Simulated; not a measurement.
# CsCrP2S7, a composed functional: a self-consistent calculation at fixed positions

Program: an electronic-structure code (development build), plane waves with its own PAW datasets. The cell is a slab in vacuum. It was generated, and needn't be a real material.

## Input

Lengths are in Å, energies in eV and positions fractional. Keys for the starting density, mixing and convergence are left out.

```yaml
crystal:
  lattice:
    - [6.487929, 0.0, 0.0]
    - [0.602302, -6.798358, 0.0]
    - [0.0, 0.0, 22.46211207]
  atoms:
    - { symbol: Cs, position: [0.869839, 0.010366, 0.40620749] }
    - { symbol: Cr, position: [0.420593, 0.581826, 0.52108039] }
    - { symbol: P, position: [0.875686, 0.65036, 0.5745463] }
    - { symbol: P, position: [0.320712, 0.433045, 0.40462703] }
    - { symbol: S, position: [0.617762, 0.84418, 0.57644622] }
    - { symbol: S, position: [0.314949, 0.271935, 0.47595762] }
    - { symbol: S, position: [0.783821, 0.412826, 0.52870959] }
    - { symbol: S, position: [0.443196, 0.698883, 0.42371899] }
    - { symbol: S, position: [0.116566, 0.760122, 0.54198376] }
    - { symbol: S, position: [0.341756, 0.380818, 0.62158501] }
    - { symbol: S, position: [0.97119, 0.504787, 0.37841499] }
kpoints:
  mp_grid: { grid: [3, 3, 1], shift: [0.0, 0.0, 0.0] }
magnetization:
  spin_polarized: false
scf:
  occupations: { method: fermi_dirac, width: 0.0892 }
  lower_state_search: "off"
hamiltonian:
  pseudopotentials: { kind: paw }
  xc: { exchange: r2scan, correlation: pbe }
efield:
  axis: 3
  dipole_correction: true
basis:
  ecutwfc: 500
```

## Result

- Free energy: -16926.9753 eV per cell, -1538.8159 eV per atom (its zero depends on the PAW datasets)
- Energy extrapolated to zero smearing: -16926.8171 eV per cell
- Valence electrons: 75
- k-points at the start of the run: 5
- Spin: not polarised

Electrons near each atom are the smooth valence density's integral over a sphere (radii in Å: Cs 1.40, Cr 1.40, P 1.39, S 1.32). The spheres may overlap, only waves up to 11 Å⁻¹ are summed, and the values aren't ionic charges.

| Atom | Electrons |
|---|---|
| Cs 1 | 6.69 |
| Cr 2 | 13.20 |
| P 3 | 5.29 |
| P 4 | 4.98 |
| S 5 | 5.35 |
| S 6 | 5.51 |
| S 7 | 5.35 |
| S 8 | 5.43 |
| S 9 | 5.60 |
| S 10 | 4.90 |
| S 11 | 5.13 |

Long-wave Fourier components of the smooth valence density, as its integral over the cell times exp(-iG·r), in electrons:

| h k l | d, Å | Re | Im |
|---|---|---|---|
| 0 0 1 | 22.462 | -65.8 | -1.81 |
| 0 0 2 | 11.231 | 43.0 | 1.40 |
| 0 0 3 | 7.487 | -17.4 | 1.97 |
| 0 1 0 | 6.798 | -22.7 | 10.4 |
| 0 1 1 | 6.507 | 18.1 | -11.7 |
| 0 1 -1 | 6.507 | 22.3 | -8.47 |
| 1 0 0 | 6.463 | -8.53 | -6.60 |
| 1 0 1 | 6.211 | 9.85 | 0.80 |
| 1 0 -1 | 6.211 | 8.19 | 11.5 |
| 0 1 2 | 5.816 | -9.52 | 12.3 |
| 0 1 -2 | 5.816 | -18.9 | 5.46 |
| 0 0 4 | 5.615 | -0.69 | -7.15 |
| 1 0 2 | 5.601 | -10.2 | 2.01 |
| 1 0 -2 | 5.601 | -9.69 | -12.6 |

This state isn't known to be the ground state.
